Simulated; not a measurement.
# Sb2Be2Na2, PBE: a self-consistent calculation at fixed positions

Program: an electronic-structure code (development build), plane waves with its own PAW datasets. The cell is strained, with displaced atoms. It was generated, and needn't be a real material.

## Input

Lengths are in Å, energies in eV and positions fractional. Keys for the starting density, mixing and convergence are left out.

```yaml
crystal:
  lattice:
    - [4.16133, 0.02345, -0.063342]
    - [-2.060356, 3.661082, -0.010337]
    - [-0.142459, -0.109095, 9.239592]
  atoms:
    - { symbol: Sb, position: [0.372202, 0.680213, 0.263345] }
    - { symbol: Sb, position: [0.629872, 0.28089, 0.788535] }
    - { symbol: Be, position: [0.365563, 0.722086, 0.714403] }
    - { symbol: Be, position: [0.682406, 0.362593, 0.274923] }
    - { symbol: Na, position: [0.025794, 0.989933, 0.987756] }
    - { symbol: Na, position: [0.007311, 0.982588, 0.535926] }
kpoints:
  mp_grid: { grid: [5, 5, 2], shift: [0.5, 0.0, 0.5] }
magnetization:
  spin_polarized: false
scf:
  occupations: { method: fermi_dirac }
  lower_state_search: "off"
hamiltonian:
  pseudopotentials: { kind: paw }
  xc: pbe
basis:
  ecutwfc: 420
```

## Result

- Free energy: -16127.2242 eV per cell, -2687.8707 eV per atom (its zero depends on the PAW datasets)
- Energy extrapolated to zero smearing: -16127.2202 eV per cell
- Valence electrons: 52
- k-points at the start of the run: 25
- Spin: not polarised

Electrons near each atom are the smooth valence density's integral over a sphere (radii in Å: Sb 1.40, Be 1.31, Na 1.40). The spheres may overlap, only waves up to 11 Å⁻¹ are summed, and the values aren't ionic charges.

| Atom | Electrons |
|---|---|
| Sb 1 | 13.27 |
| Sb 2 | 13.31 |
| Be 3 | 1.79 |
| Be 4 | 1.80 |
| Na 5 | 8.26 |
| Na 6 | 8.26 |

Long-wave Fourier components of the smooth valence density, as the integral over the cell of the density times exp(-iG·r), in electrons:

| h k l | d, Å | Re | Im |
|---|---|---|---|
| 0 0 1 | 9.235 | 1.72 | 2.18 |
| 0 0 2 | 4.617 | -9.83 | 5.16 |
| 0 1 0 | 3.672 | 7.17 | 0.60 |
| 1 0 0 | 3.636 | -0.97 | -1.24 |
| 1 -1 0 | 3.603 | 3.48 | -1.56 |
| 0 1 -1 | 3.439 | -16.8 | -8.28 |
| 1 0 -1 | 3.428 | 11.9 | -0.67 |
| 0 1 1 | 3.385 | 16.9 | 1.37 |
| 1 -1 -1 | 3.374 | -16.9 | -3.04 |
| 1 0 1 | 3.340 | -13.4 | 3.64 |
| 1 -1 1 | 3.340 | 15.0 | -3.29 |
| 0 0 3 | 3.078 | -1.84 | 7.80 |
| 1 0 -2 | 2.911 | 26.1 | 4.71 |
| 0 1 -2 | 2.907 | 14.6 | 4.10 |

This state isn't known to be the ground state.
